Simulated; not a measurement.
# Sc3OsC4, a composed functional: a self-consistent calculation at fixed positions

Program: an electronic-structure code (development build), plane waves with its own PAW datasets. The cell is strained, with displaced atoms. It was generated, and needn't be a real material.

## Input

Lengths are in Å, energies in eV and positions fractional. Keys for the starting density, mixing and convergence are left out.

```yaml
crystal:
  lattice:
    - [0.030644, 4.473496, -0.047122]
    - [3.358628, 0.022761, -0.017005]
    - [1.726216, 2.313125, -6.304701]
  atoms:
    - { symbol: Sc, position: [0.491281, 0.998408, 0.013254] }
    - { symbol: Sc, position: [0.161164, 0.176685, 0.626919] }
    - { symbol: Sc, position: [0.794025, 0.825299, 0.37262] }
    - { symbol: Os, position: [0.972015, 0.473386, 0.01466] }
    - { symbol: C, position: [0.539984, 0.366839, 0.259097] }
    - { symbol: C, position: [0.201161, 0.371364, 0.281767] }
    - { symbol: C, position: [0.482582, 0.642842, 0.713684] }
    - { symbol: C, position: [0.766782, 0.631183, 0.727053] }
kpoints:
  mp_grid: { grid: [4, 6, 3], shift: [0.0, 0.5, 0.5] }
magnetization:
  spin_polarized: false
scf:
  occupations: { method: gaussian, width: 0.0894 }
  lower_state_search: "off"
hamiltonian:
  pseudopotentials: { kind: paw }
  xc:
    exchange: { pbe: { weight: 1.0, kappa: 0.974, mu: 0.2207 } }
    correlation: { pbe: { weight: 1.0, beta: 0.0821 } }
basis:
  ecutwfc: 420
```

## Result

- Free energy: -18795.0892 eV per cell, -2349.3862 eV per atom (its zero depends on the PAW datasets)
- Energy extrapolated to zero smearing: -18795.0841 eV per cell
- Valence electrons: 65
- k-points at the start of the run: 36
- Spin: not polarised

Electrons near each atom are the smooth valence density's integral over a sphere (radii in Å: Sc 1.40, Os 1.40, C 1.06). The spheres may overlap, only waves up to 11 Å⁻¹ are summed, and the values aren't ionic charges.

| Atom | Electrons |
|---|---|
| Sc 1 | 9.91 |
| Sc 2 | 9.85 |
| Sc 3 | 10.03 |
| Os 4 | 15.04 |
| C 5 | 4.20 |
| C 6 | 4.04 |
| C 7 | 4.30 |
| C 8 | 4.32 |

Long-wave Fourier components of the smooth valence density, as its integral over the cell times exp(-iG·r), in electrons:

| h k l | d, Å | Re | Im |
|---|---|---|---|
| 0 0 1 | 6.271 | 7.87 | -2.18 |
| 1 0 1 | 4.241 | 5.66 | 1.66 |
| 1 0 0 | 4.185 | 5.45 | 3.12 |
| 0 1 1 | 3.252 | -5.00 | -1.39 |
| 0 1 0 | 3.236 | -3.49 | -1.44 |
| 0 0 2 | 3.136 | 6.31 | -3.39 |
| 1 0 2 | 3.086 | -4.10 | -0.58 |
| 1 0 -1 | 3.023 | -5.22 | 0.52 |
| 1 1 1 | 2.703 | 2.88 | -0.22 |
| 1 -1 0 | 2.668 | 2.13 | 1.49 |
| 0 1 2 | 2.631 | -5.32 | -0.48 |
| 0 1 -1 | 2.606 | -5.66 | -1.70 |
| 1 1 2 | 2.501 | -21.7 | -1.86 |
| 1 1 0 | 2.464 | -18.9 | -4.26 |

This state isn't known to be the ground state.
